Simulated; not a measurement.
# TlY, PBE: a self-consistent calculation at fixed positions

Program: an electronic-structure code (development build), plane waves with its own PAW datasets. The cell is a known structure type with other elements put in, at an estimated volume. It was generated, and needn't be a real material.

## Input

Lengths are in Å, energies in eV and positions fractional. Keys for the starting density, mixing and convergence are left out.

```yaml
crystal:
  lattice:
    - [3.85914, 0.0, 0.0]
    - [0.0, 3.85914, 0.0]
    - [0.0, 0.0, 3.85914]
  atoms:
    - { symbol: Tl, position: [0.0, 0.0, 0.0] }
    - { symbol: "Y", position: [0.5, 0.5, 0.5] }
kpoints:
  mp_grid: { grid: [5, 5, 5], shift: [0.5, 0.5, 0.5] }
magnetization:
  spin_polarized: false
scf:
  occupations: { method: fermi_dirac, width: 0.0215 }
  lower_state_search: "off"
hamiltonian:
  pseudopotentials: { kind: paw }
  xc: pbe
basis:
  ecutwfc: 420
```

## Result

- Free energy: -15293.5668 eV per cell, -7646.7834 eV per atom (its zero depends on the PAW datasets)
- Energy extrapolated to zero smearing: -15293.5646 eV per cell
- Valence electrons: 24
- k-points at the start of the run: 10
- Spin: not polarised

Electrons near each atom are the smooth valence density's integral over a sphere (radii in Å: Tl 1.40, Y 1.40). The spheres may overlap, only waves up to 11 Å⁻¹ are summed, and the values aren't ionic charges.

| Atom | Electrons |
|---|---|
| Tl 1 | 11.37 |
| Y 2 | 8.78 |

Long-wave Fourier components of the smooth valence density, as its integral over the cell times exp(-iG·r), in electrons:

| h k l | d, Å | Re | Im |
|---|---|---|---|
| 0 0 1 | 3.859 | 2.06 | 0.00 |
| 0 1 0 | 3.859 | 2.06 | 0.00 |
| 1 0 0 | 3.859 | 2.06 | 0.00 |
| 0 1 1 | 2.729 | 10.8 | 0.00 |
| 0 1 -1 | 2.729 | 10.8 | 0.00 |
| 1 0 1 | 2.729 | 10.8 | 0.00 |
| 1 0 -1 | 2.729 | 10.8 | 0.00 |
| 1 1 0 | 2.729 | 10.8 | 0.00 |
| 1 -1 0 | 2.729 | 10.8 | 0.00 |
| 1 1 1 | 2.228 | 1.02 | 0.00 |
| 1 1 -1 | 2.228 | 1.02 | 0.00 |
| 1 -1 1 | 2.228 | 1.02 | 0.00 |
| 1 -1 -1 | 2.228 | 1.02 | 0.00 |
| 0 0 2 | 1.930 | 6.22 | 0.00 |

This state isn't known to be the ground state.
